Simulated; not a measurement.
# N8Ni4, LDA +U: a self-consistent calculation at fixed positions

Program: an electronic-structure code (development build), plane waves with its own PAW datasets. The cell is a known structure type with other elements put in, at an estimated volume. It was generated, and needn't be a real material.

## Input

Lengths are in Å, energies in eV and positions fractional. Keys for the starting density, mixing and convergence are left out.

```yaml
crystal:
  lattice:
    - [4.80599463, 0.0, 0.0]
    - [0.0, 4.86389566, 0.0]
    - [-0.79786081, 0.0, 4.89956108]
  atoms:
    - { symbol: "N", position: [0.07, 0.3317, 0.3447] }
    - { symbol: "N", position: [0.93, 0.8317, 0.1553] }
    - { symbol: "N", position: [0.93, 0.6683, 0.6553] }
    - { symbol: "N", position: [0.07, 0.1683, 0.8447] }
    - { symbol: "N", position: [0.4496, 0.7569, 0.4792] }
    - { symbol: "N", position: [0.5504, 0.2569, 0.0208] }
    - { symbol: "N", position: [0.5504, 0.2431, 0.5208] }
    - { symbol: "N", position: [0.4496, 0.7431, 0.9792] }
    - { symbol: Ni, position: [0.2754, 0.0395, 0.2083] }
    - { symbol: Ni, position: [0.7246, 0.5395, 0.2917] }
    - { symbol: Ni, position: [0.7246, 0.9605, 0.7917] }
    - { symbol: Ni, position: [0.2754, 0.4605, 0.7083] }
kpoints:
  mp_grid: { grid: [4, 4, 4], shift: [0.5, 0.5, 0.5] }
magnetization:
  spin_polarized: false
scf:
  occupations: { method: gaussian, width: 0.03 }
  lower_state_search: "off"
hamiltonian:
  pseudopotentials: { kind: paw }
  xc: lda
  hubbard:
    projectors: all-electron-ortho-atomic
    sites: [{ species: Ni, l: d, u: 5.6, j: 0.54 }]
basis:
  ecutwfc: 420
```

## Result

- Free energy: -26053.5223 eV per cell, -2171.1269 eV per atom (its zero depends on the PAW datasets)
- Energy extrapolated to zero smearing: -26053.5206 eV per cell
- Valence electrons: 112
- k-points at the start of the run: 16
- Spin: not polarised

Electrons near each atom are the smooth valence density's integral over a sphere (radii in Å: N 1.02, Ni 1.38). The spheres may overlap, only waves up to 11 Å⁻¹ are summed, and the values aren't ionic charges.

| Atom | Electrons |
|---|---|
| N 1 | 4.50 |
| N 2 | 4.50 |
| N 3 | 4.50 |
| N 4 | 4.50 |
| N 5 | 4.48 |
| N 6 | 4.48 |
| N 7 | 4.48 |
| N 8 | 4.48 |
| Ni 9 | 18.58 |
| Ni 10 | 18.58 |
| Ni 11 | 18.58 |
| Ni 12 | 18.58 |

Eigenvalues of the Hubbard occupation matrices (for one spin):

- Ni 9 3d: 0.69 0.73 0.87 0.96 0.97
- Ni 10 3d: 0.69 0.73 0.87 0.96 0.97
- Ni 11 3d: 0.69 0.73 0.87 0.96 0.97
- Ni 12 3d: 0.69 0.73 0.87 0.96 0.97

Long-wave Fourier components of the smooth valence density, as its integral over the cell times exp(-iG·r), in electrons:

| h k l | d, Å | Re | Im |
|---|---|---|---|
| 1 0 0 | 4.744 | -10.7 | 0.00 |
| 0 1 1 | 3.452 | 17.7 | 0.00 |
| 0 1 -1 | 3.452 | 17.7 | 0.00 |
| 1 1 0 | 3.396 | -14.6 | 0.00 |
| 1 -1 0 | 3.396 | 14.6 | 0.00 |
| 1 1 -1 | 2.955 | 48.9 | 0.00 |
| 1 -1 -1 | 2.955 | 48.9 | 0.00 |
| 1 1 1 | 2.652 | -43.6 | 0.00 |
| 1 -1 1 | 2.652 | -43.6 | 0.00 |
| 0 0 2 | 2.450 | -35.6 | 0.00 |
| 0 2 0 | 2.432 | 26.6 | 0.00 |
| 2 0 0 | 2.372 | -30.6 | 0.00 |
| 1 0 -2 | 2.335 | 12.6 | 0.00 |
| 0 1 2 | 2.188 | -0.54 | 0.00 |

This state isn't known to be the ground state.
